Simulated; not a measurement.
# Fe2TiSn, PBEsol: a self-consistent calculation at fixed positions

Program: an electronic-structure code (development build), plane waves with its own PAW datasets. The cell matches entry 1523643 of the Crystallography Open Database, at 0.976 times its volume per atom.

## Input

Lengths are in Å, energies in eV and positions fractional. Keys for the starting density, mixing and convergence are left out.

```yaml
crystal:
  lattice:
    - [0.0, 3.009724, 3.009724]
    - [3.009724, 0.0, 3.009724]
    - [3.009724, 3.009724, 0.0]
  atoms:
    - { symbol: Fe, position: [0.25, 0.25, 0.25] }
    - { symbol: Fe, position: [0.75, 0.75, 0.75] }
    - { symbol: Ti, position: [0.5, 0.5, 0.5] }
    - { symbol: Sn, position: [0.0, 0.0, 0.0] }
kpoints:
  mp_grid: { grid: [5, 5, 5], shift: [0.0, 0.0, 0.0] }
magnetization:
  spin_polarized: false
scf:
  occupations: { method: gaussian, width: 0.1247 }
  lower_state_search: "off"
hamiltonian:
  pseudopotentials: { kind: paw }
  xc: pbesol
basis:
  ecutwfc: 420
```

## Result

- Free energy: -17322.7408 eV per cell, -4330.6852 eV per atom (its zero depends on the PAW datasets)
- Energy extrapolated to zero smearing: -17322.7377 eV per cell
- Valence electrons: 58
- k-points at the start of the run: 10
- Spin: not polarised

Electrons near each atom are the smooth valence density's integral over a sphere (radii in Å: Fe 1.40, Ti 1.40, Sn 1.40). The spheres may overlap, only waves up to 11 Å⁻¹ are summed, and the values aren't ionic charges.

| Atom | Electrons |
|---|---|
| Fe 1 | 16.01 |
| Fe 2 | 16.01 |
| Ti 3 | 11.20 |
| Sn 4 | 12.75 |

Long-wave Fourier components of the smooth valence density, as its integral over the cell times exp(-iG·r), in electrons:

| h k l | d, Å | Re | Im |
|---|---|---|---|
| 0 1 0 | 3.475 | 1.04 | 0.00 |
| 1 0 0 | 3.475 | 1.04 | 0.00 |
| 0 0 1 | 3.475 | 1.04 | 0.00 |
| 1 1 1 | 3.475 | 1.04 | 0.00 |
| 0 1 1 | 3.010 | -7.52 | 0.00 |
| 1 0 1 | 3.010 | -7.52 | 0.00 |
| 1 1 0 | 3.010 | -7.52 | 0.00 |
| 1 -1 0 | 2.128 | 28.6 | 0.00 |
| 0 1 -1 | 2.128 | 28.6 | 0.00 |
| 1 0 -1 | 2.128 | 28.6 | 0.00 |
| 1 1 2 | 2.128 | 28.6 | 0.00 |
| 1 2 1 | 2.128 | 28.6 | 0.00 |
| 2 1 1 | 2.128 | 28.6 | 0.00 |
| 1 -1 1 | 1.815 | 0.37 | 0.00 |

This state isn't known to be the ground state.
